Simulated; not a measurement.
# K2ScF6Na, a composed functional: a self-consistent calculation at fixed positions

Program: an electronic-structure code (development build), plane waves with its own PAW datasets. The cell is strained, with displaced atoms. It was generated, and needn't be a real material.

## Input

Lengths are in Å, energies in eV and positions fractional. Keys for the starting density, mixing and convergence are left out.

```yaml
crystal:
  lattice:
    - [-0.000747, 4.24817, 4.252437]
    - [4.242813, -0.0029, 4.25459]
    - [4.240608, 4.248119, -0.000695]
  atoms:
    - { symbol: K, position: [0.255341, 0.251994, 0.259028] }
    - { symbol: K, position: [0.761656, 0.74034, 0.761589] }
    - { symbol: Sc, position: [0.997496, 0.006676, 0.996247] }
    - { symbol: F, position: [0.749214, 0.232202, 0.236687] }
    - { symbol: F, position: [0.225544, 0.766342, 0.252331] }
    - { symbol: F, position: [0.234398, 0.777847, 0.761298] }
    - { symbol: F, position: [0.775955, 0.236898, 0.754975] }
    - { symbol: F, position: [0.246017, 0.235886, 0.755952] }
    - { symbol: F, position: [0.756466, 0.759547, 0.234862] }
    - { symbol: Na, position: [0.505961, 0.483492, 0.50833] }
kpoints:
  mp_grid: { grid: [4, 4, 4], shift: [0.5, 0.0, 0.0] }
magnetization:
  spin_polarized: false
scf:
  occupations: { method: fermi_dirac, width: 0.0397 }
  lower_state_search: "off"
hamiltonian:
  pseudopotentials: { kind: paw }
  xc: { exchange: { slater: 0.59, rpw86: 0.41 }, correlation: pbe }
basis:
  ecutwfc: 420
```

## Result

- Free energy: -11390.3464 eV per cell, -1139.0346 eV per atom (its zero depends on the PAW datasets)
- Energy extrapolated to zero smearing: -11390.3464 eV per cell
- Valence electrons: 80
- k-points at the start of the run: 32
- Spin: not polarised

Electrons near each atom are the smooth valence density's integral over a sphere (radii in Å: K 1.40, Sc 1.40, F 0.96, Na 1.40). The spheres may overlap, only waves up to 11 Å⁻¹ are summed, and the values aren't ionic charges.

| Atom | Electrons |
|---|---|
| K 1 | 7.79 |
| K 2 | 7.79 |
| Sc 3 | 10.32 |
| F 4 | 6.70 |
| F 5 | 6.68 |
| F 6 | 6.70 |
| F 7 | 6.70 |
| F 8 | 6.69 |
| F 9 | 6.68 |
| Na 10 | 8.57 |

Long-wave Fourier components of the smooth valence density, as its integral over the cell times exp(-iG·r), in electrons:

| h k l | d, Å | Re | Im |
|---|---|---|---|
| 0 1 0 | 4.909 | 4.20 | -1.18 |
| 1 0 0 | 4.905 | 3.99 | 0.41 |
| 0 0 1 | 4.905 | 2.71 | 0.59 |
| 1 1 1 | 4.904 | 4.51 | -0.10 |
| 1 1 0 | 4.254 | 15.0 | 0.65 |
| 1 0 1 | 4.250 | 15.3 | 2.51 |
| 0 1 1 | 4.242 | 15.4 | 1.21 |
| 0 1 -1 | 3.007 | 12.0 | 1.12 |
| 2 1 1 | 3.005 | 12.1 | -0.55 |
| 1 2 1 | 3.004 | 12.5 | -1.23 |
| 1 -1 0 | 3.003 | 12.4 | -2.57 |
| 1 0 -1 | 3.003 | 12.0 | 0.27 |
| 1 1 2 | 3.001 | 12.2 | -0.69 |
| 1 2 0 | 2.565 | 0.62 | -1.51 |

This state isn't known to be the ground state.
